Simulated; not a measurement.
# Cu2O2, PBE +U: a self-consistent calculation at fixed positions

Program: an electronic-structure code (development build), plane waves with its own PAW datasets. The cell is a known structure type with other elements put in, at an estimated volume. It was generated, and needn't be a real material.

## Input

Lengths are in Å, energies in eV and positions fractional. Keys for the starting density, mixing and convergence are left out.

```yaml
crystal:
  lattice:
    - [4.29437959, 2.1471898, 2.1471898]
    - [2.1471898, 4.29437959, 2.1471898]
    - [2.1471898, 2.1471898, 4.29437959]
  atoms:
    - { symbol: Cu, position: [0.0, 0.0, 0.0], spin: 1.0 }
    - { symbol: Cu, position: [0.5, 0.5, 0.5], spin: 1.0 }
    - { symbol: O, position: [0.25, 0.25, 0.25] }
    - { symbol: O, position: [0.75, 0.75, 0.75] }
kpoints:
  mp_grid: { grid: [7, 7, 7], shift: [0.0, 0.0, 0.0] }
magnetization:
  spin_polarized: true
scf:
  occupations: { method: fermi_dirac }
hamiltonian:
  pseudopotentials: { kind: paw }
  xc: pbe
  hubbard:
    projectors: all-electron-ortho-atomic
    sites: [{ species: Cu, l: d, u_eff: 4.13 }]
basis:
  ecutwfc: 420
```

## Result

- Free energy: -14380.0387 eV per cell, -3595.0097 eV per atom (its zero depends on the PAW datasets)
- Energy extrapolated to zero smearing: -14379.9966 eV per cell
- Valence electrons: 50
- k-points at the start of the run: 44
- Spin: collinear
- Total spin moment of the cell: about 1.3 μB

Electrons near each atom are the smooth valence density's integral over a sphere (radii in Å: Cu 1.40, O 0.95). The spheres may overlap, only waves up to 11 Å⁻¹ are summed, and the values aren't ionic charges. The spin moments are the program's own, from other spheres that don't overlap.

| Atom | Electrons | Spin moment, μB |
|---|---|---|
| Cu 1 | 18.64 | 0.37 |
| Cu 2 | 18.64 | 0.37 |
| O 3 | 5.62 | 0.29 |
| O 4 | 5.62 | 0.29 |

Long-wave Fourier components of the smooth valence density, as its integral over the cell times exp(-iG·r), in electrons:

| h k l | d, Å | Re | Im |
|---|---|---|---|
| 2 2 2 | 2.479 | 18.8 | 0.00 |
| 0 1 1 | 2.479 | 18.8 | 0.00 |
| 1 0 1 | 2.479 | 18.8 | 0.00 |
| 1 1 0 | 2.479 | 18.8 | 0.00 |
| 1 2 1 | 2.147 | 30.6 | 0.00 |
| 1 1 2 | 2.147 | 30.6 | 0.00 |
| 2 1 1 | 2.147 | 30.6 | 0.00 |
| 2 3 3 | 1.518 | 21.2 | 0.00 |
| 3 2 3 | 1.518 | 21.2 | 0.00 |
| 3 3 2 | 1.518 | 21.2 | 0.00 |
| 0 1 -1 | 1.518 | 21.2 | 0.00 |
| 1 -1 0 | 1.518 | 21.2 | 0.00 |
| 1 0 -1 | 1.518 | 21.2 | 0.00 |
| 3 3 4 | 1.295 | 11.8 | 0.00 |

This state isn't known to be the ground state.
